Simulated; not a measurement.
# Au2SnU, PBE: a self-consistent calculation at fixed positions

Program: an electronic-structure code (development build), plane waves with its own PAW datasets. The cell matches entry 1510466 of the Crystallography Open Database, at 1.029 times its volume per atom.

## Input

Lengths are in Å, energies in eV and positions fractional. Keys for the starting density, mixing and convergence are left out.

```yaml
crystal:
  lattice:
    - [0.0, 3.515233, 3.515233]
    - [3.515233, 0.0, 3.515233]
    - [3.515233, 3.515233, 0.0]
  atoms:
    - { symbol: Au, position: [0.25, 0.25, 0.25] }
    - { symbol: Au, position: [0.75, 0.75, 0.75] }
    - { symbol: Sn, position: [0.0, 0.0, 0.0] }
    - { symbol: U, position: [0.5, 0.5, 0.5] }
kpoints:
  mp_grid: { grid: [5, 5, 5], shift: [0.0, 0.0, 0.0] }
magnetization:
  spin_polarized: false
scf:
  occupations: { method: fermi_dirac }
  lower_state_search: "off"
hamiltonian:
  pseudopotentials: { kind: paw }
  xc: pbe
basis:
  ecutwfc: 420
```

## Result

- Free energy: -46414.2287 eV per cell, -11603.5572 eV per atom (its zero depends on the PAW datasets)
- Energy extrapolated to zero smearing: -46414.0683 eV per cell
- Valence electrons: 66
- k-points at the start of the run: 10
- Spin: not polarised

Electrons near each atom are the smooth valence density's integral over a sphere (radii in Å: Au 1.40, Sn 1.40, U 1.40). The spheres may overlap, only waves up to 11 Å⁻¹ are summed, and the values aren't ionic charges.

| Atom | Electrons |
|---|---|
| Au 1 | 17.93 |
| Au 2 | 17.93 |
| Sn 3 | 12.23 |
| U 4 | 10.85 |

Long-wave Fourier components of the smooth valence density, as the integral over the cell of the density times exp(-iG·r), in electrons:

| h k l | d, Å | Re | Im |
|---|---|---|---|
| 0 0 1 | 4.059 | 2.02 | 0.00 |
| 0 1 0 | 4.059 | 2.02 | 0.00 |
| 1 0 0 | 4.059 | 2.02 | 0.00 |
| 1 1 1 | 4.059 | 2.02 | 0.00 |
| 0 1 1 | 3.515 | -10.4 | 0.00 |
| 1 0 1 | 3.515 | -10.4 | 0.00 |
| 1 1 0 | 3.515 | -10.4 | 0.00 |
| 1 2 1 | 2.486 | 29.8 | 0.00 |
| 2 1 1 | 2.486 | 29.8 | 0.00 |
| 0 1 -1 | 2.486 | 29.8 | 0.00 |
| 1 0 -1 | 2.486 | 29.8 | 0.00 |
| 1 1 2 | 2.486 | 29.8 | 0.00 |
| 1 -1 0 | 2.486 | 29.8 | 0.00 |
| 0 2 1 | 2.120 | 3.13 | 0.00 |

This state isn't known to be the ground state.
